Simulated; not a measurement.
# Y2O2Ca2, r2SCAN: a self-consistent calculation at fixed positions

Program: an electronic-structure code (development build), plane waves with its own PAW datasets. The cell is a known structure type with other elements put in, at an estimated volume, with no exact symmetry. It was generated, and needn't be a real material.

## Input

Lengths are in Å, energies in eV and positions fractional. Keys for the starting density, mixing and convergence are left out.

```yaml
crystal:
  lattice:
    - [3.91642948, 0.03952865, -0.01534764]
    - [0.03952865, 3.99484599, 0.10555837]
    - [-0.02889146, 0.19870183, 7.45512571]
  atoms:
    - { symbol: "Y", position: [0.000328, 0.485559, 0.168969] }
    - { symbol: "Y", position: [0.499443, 0.012778, 0.837627] }
    - { symbol: O, position: [0.008167, 0.999815, 0.993035] }
    - { symbol: O, position: [0.465752, 0.509761, 0.001741] }
    - { symbol: Ca, position: [0.97044, 0.496305, 0.599324] }
    - { symbol: Ca, position: [0.524808, 0.000553, 0.35166] }
kpoints:
  mp_grid: { grid: [5, 5, 3], shift: [0.0, 0.5, 0.0] }
magnetization:
  spin_polarized: false
scf:
  occupations: { method: fermi_dirac, width: 0.0149 }
  lower_state_search: "off"
hamiltonian:
  pseudopotentials: { kind: paw }
  xc: r2scan
basis:
  ecutwfc: 500
```

## Result

- Free energy: -12503.2380 eV per cell, -2083.8730 eV per atom (its zero depends on the PAW datasets)
- Energy extrapolated to zero smearing: -12503.2370 eV per cell
- Valence electrons: 54
- k-points at the start of the run: 38
- Spin: not polarised

Electrons near each atom are the smooth valence density's integral over a sphere (radii in Å: Y 1.40, O 0.95, Ca 1.40). The spheres may overlap, only waves up to 11 Å⁻¹ are summed, and the values aren't ionic charges.

| Atom | Electrons |
|---|---|
| Y 1 | 9.01 |
| Y 2 | 8.96 |
| O 3 | 5.71 |
| O 4 | 5.71 |
| Ca 5 | 8.59 |
| Ca 6 | 8.65 |

Long-wave Fourier components of the smooth valence density, as its integral over the cell times exp(-iG·r), in electrons:

| h k l | d, Å | Re | Im |
|---|---|---|---|
| 0 0 1 | 7.447 | 8.46 | -1.96 |
| 0 1 0 | 3.990 | 0.05 | -0.96 |
| 1 0 0 | 3.916 | 0.03 | 0.85 |
| 0 0 2 | 3.724 | 4.26 | 0.72 |
| 0 1 1 | 3.598 | 1.55 | 2.25 |
| 1 0 -1 | 3.478 | -1.46 | -0.99 |
| 1 0 1 | 3.454 | -1.26 | -4.64 |
| 0 1 -1 | 3.442 | 1.52 | -2.29 |
| 1 1 0 | 2.824 | -11.2 | 0.14 |
| 0 1 2 | 2.797 | -2.96 | 19.5 |
| 1 -1 0 | 2.767 | -11.2 | 0.94 |
| 1 0 -2 | 2.710 | 2.66 | 16.2 |
| 1 0 2 | 2.687 | 2.95 | -18.1 |
| 1 1 1 | 2.668 | 11.2 | 2.04 |

This state isn't known to be the ground state.
